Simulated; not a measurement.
# Zn8F15, PBE: a self-consistent calculation at fixed positions

Program: an electronic-structure code (development build), plane waves with its own PAW datasets. The cell is a crystal's, with a point defect. It was generated, and needn't be a real material.

## Input

Lengths are in Å, energies in eV and positions fractional. Keys for the starting density, mixing and convergence are left out.

```yaml
crystal:
  lattice:
    - [4.75045177, 4.75045177, 0.0]
    - [-4.75045177, 4.75045177, 0.0]
    - [0.0, 0.0, 6.27059634]
  atoms:
    - { symbol: Zn, position: [0.0, 0.0, 0.0], spin: 0.3333 }
    - { symbol: Zn, position: [0.0, 0.0, 0.5], spin: 0.3333 }
    - { symbol: Zn, position: [0.5, 0.5, 0.0] }
    - { symbol: Zn, position: [0.5, 0.5, 0.5] }
    - { symbol: Zn, position: [0.5, 0.0, 0.25] }
    - { symbol: Zn, position: [0.5, 0.0, 0.75] }
    - { symbol: Zn, position: [0.0, 0.5, 0.25] }
    - { symbol: Zn, position: [0.0, 0.5, 0.75], spin: 0.3333 }
    - { symbol: F, position: [0.304, 0.0, 0.0] }
    - { symbol: F, position: [0.304, 0.0, 0.5] }
    - { symbol: F, position: [0.804, 0.5, 0.0] }
    - { symbol: F, position: [0.804, 0.5, 0.5] }
    - { symbol: F, position: [0.696, 0.0, 0.0] }
    - { symbol: F, position: [0.696, 0.0, 0.5] }
    - { symbol: F, position: [0.196, 0.5, 0.0] }
    - { symbol: F, position: [0.196, 0.5, 0.5] }
    - { symbol: F, position: [0.5, 0.696, 0.25] }
    - { symbol: F, position: [0.5, 0.696, 0.75] }
    - { symbol: F, position: [0.0, 0.196, 0.25] }
    - { symbol: F, position: [0.0, 0.196, 0.75] }
    - { symbol: F, position: [0.5, 0.304, 0.25] }
    - { symbol: F, position: [0.5, 0.304, 0.75] }
    - { symbol: F, position: [0.0, 0.804, 0.25] }
kpoints:
  mp_grid: { grid: [3, 3, 3], shift: [0.0, 0.0, 0.5] }
magnetization:
  spin_polarized: true
scf:
  occupations: { method: gaussian, width: 0.0897 }
hamiltonian:
  pseudopotentials: { kind: paw }
  xc: pbe
basis:
  ecutwfc: 420
```

## Result

- Free energy: -38686.0072 eV per cell, -1682.0003 eV per atom (its zero depends on the PAW datasets)
- Energy extrapolated to zero smearing: -38686.0040 eV per cell
- Valence electrons: 201
- k-points at the start of the run: 8
- Spin: collinear

Electrons near each atom are the smooth valence density's integral over a sphere (radii in Å: Zn 1.40, F 0.96). The spheres may overlap, only waves up to 11 Å⁻¹ are summed, and the values aren't ionic charges. The spin moments are the program's own, from other spheres that don't overlap.

| Atom | Electrons | Spin moment, μB |
|---|---|---|
| Zn 1 | 11.40 | -0.01 |
| Zn 2 | 11.40 | -0.01 |
| Zn 3 | 11.53 | 0.00 |
| Zn 4 | 11.53 | 0.00 |
| Zn 5 | 11.53 | 0.00 |
| Zn 6 | 11.53 | 0.00 |
| Zn 7 | 11.53 | 0.00 |
| Zn 8 | 11.38 | -0.01 |
| F 9 | 6.73 | -0.01 |
| F 10 | 6.73 | -0.01 |
| F 11 | 6.73 | 0.00 |
| F 12 | 6.73 | 0.00 |
| F 13 | 6.73 | -0.01 |
| F 14 | 6.73 | -0.01 |
| F 15 | 6.73 | 0.00 |
| F 16 | 6.73 | 0.00 |
| F 17 | 6.74 | 0.00 |
| F 18 | 6.74 | 0.00 |
| F 19 | 6.74 | 0.00 |
| F 20 | 6.73 | -0.01 |
| F 21 | 6.74 | 0.00 |
| F 22 | 6.74 | 0.00 |
| F 23 | 6.73 | 0.00 |

Long-wave Fourier components of the smooth valence density, as its integral over the cell times exp(-iG·r), in electrons:

| h k l | d, Å | Re | Im |
|---|---|---|---|
| 0 1 0 | 6.718 | -2.22 | -6.32 |
| 1 0 0 | 6.718 | -6.73 | 0.00 |
| 0 0 1 | 6.271 | 0.00 | -6.67 |
| 1 1 0 | 4.750 | -2.11 | -6.01 |
| 1 -1 0 | 4.750 | -2.11 | 6.01 |
| 0 1 1 | 4.584 | 5.98 | -2.09 |
| 0 1 -1 | 4.584 | -5.98 | 2.09 |
| 1 0 1 | 4.584 | 0.00 | -6.34 |
| 1 0 -1 | 4.584 | 0.00 | 6.34 |
| 1 1 1 | 3.787 | 5.67 | -1.98 |
| 1 1 -1 | 3.787 | -5.67 | 1.98 |
| 1 -1 1 | 3.787 | -5.67 | -1.98 |
| 1 -1 -1 | 3.787 | 5.67 | 1.98 |
| 0 2 0 | 3.359 | 85.1 | -3.62 |

This state isn't known to be the ground state.
